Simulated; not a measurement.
# Se10La4, a composed functional: a self-consistent calculation at fixed positions

Program: an electronic-structure code (development build), plane waves with its own PAW datasets. The cell is a known structure type with other elements put in, at an estimated volume, with no exact symmetry. It was generated, and needn't be a real material.

## Input

Lengths are in Å, energies in eV and positions fractional. Keys for the starting density, mixing and convergence are left out.

```yaml
crystal:
  lattice:
    - [7.61881734, 0.10957526, 0.1369854]
    - [0.05900199, 4.13268487, -0.07815413]
    - [-0.12893529, -0.25200874, 12.97658579]
  atoms:
    - { symbol: Se, position: [0.350797, 0.243631, 0.883369] }
    - { symbol: Se, position: [0.655021, 0.754961, 0.116264] }
    - { symbol: Se, position: [0.853469, 0.247009, 0.929701] }
    - { symbol: Se, position: [0.147899, 0.748597, 0.073521] }
    - { symbol: La, position: [0.920494, 0.24684, 0.158877] }
    - { symbol: La, position: [0.080868, 0.762893, 0.838724] }
    - { symbol: La, position: [0.430916, 0.231022, 0.662285] }
    - { symbol: La, position: [0.575989, 0.75229, 0.336156] }
    - { symbol: Se, position: [0.323147, 0.250414, 0.268153] }
    - { symbol: Se, position: [0.679572, 0.752548, 0.734219] }
    - { symbol: Se, position: [0.045902, 0.247834, 0.673419] }
    - { symbol: Se, position: [0.966102, 0.755324, 0.325859] }
    - { symbol: Se, position: [0.682947, 0.26306, 0.483765] }
    - { symbol: Se, position: [0.322959, 0.754706, 0.504483] }
kpoints:
  mp_grid: { grid: [3, 4, 2], shift: [0.0, 0.0, 0.5] }
magnetization:
  spin_polarized: false
scf:
  occupations: { method: fermi_dirac }
  lower_state_search: "off"
hamiltonian:
  pseudopotentials: { kind: paw }
  xc: { exchange: { slater: 0.26, rpbe: 0.74 }, correlation: pbe }
basis:
  ecutwfc: 420
```

## Result

- Free energy: -79205.9619 eV per cell, -5657.5687 eV per atom (its zero depends on the PAW datasets)
- Energy extrapolated to zero smearing: -79205.6800 eV per cell
- Valence electrons: 204
- k-points at the start of the run: 12
- Spin: not polarised

Electrons near each atom are the smooth valence density's integral over a sphere (radii in Å: Se 1.40, La 1.40). The spheres may overlap, only waves up to 11 Å⁻¹ are summed, and the values aren't ionic charges.

| Atom | Electrons |
|---|---|
| Se 1 | 14.91 |
| Se 2 | 14.93 |
| Se 3 | 14.85 |
| Se 4 | 14.85 |
| La 5 | 8.27 |
| La 6 | 8.26 |
| La 7 | 8.26 |
| La 8 | 8.29 |
| Se 9 | 14.79 |
| Se 10 | 14.81 |
| Se 11 | 14.89 |
| Se 12 | 14.86 |
| Se 13 | 14.86 |
| Se 14 | 14.86 |

Long-wave Fourier components of the smooth valence density, as its integral over the cell times exp(-iG·r), in electrons:

| h k l | d, Å | Re | Im |
|---|---|---|---|
| 0 0 1 | 12.970 | 2.82 | -1.38 |
| 1 0 0 | 7.617 | 3.56 | -0.21 |
| 1 0 1 | 6.594 | 21.2 | 0.57 |
| 1 0 -1 | 6.543 | 18.8 | 0.79 |
| 0 0 2 | 6.485 | -10.3 | 1.94 |
| 1 0 2 | 4.960 | -3.86 | -0.72 |
| 1 0 -2 | 4.916 | -8.34 | 2.05 |
| 0 0 3 | 4.323 | -1.08 | -3.20 |
| 0 1 0 | 4.129 | 2.63 | 0.06 |
| 0 1 -1 | 3.979 | -22.9 | -1.21 |
| 0 1 1 | 3.891 | 24.8 | 1.17 |
| 2 0 0 | 3.809 | -11.4 | -0.80 |
| 1 0 3 | 3.774 | 45.3 | 0.21 |
| 1 0 -3 | 3.746 | -0.17 | -0.82 |

This state isn't known to be the ground state.
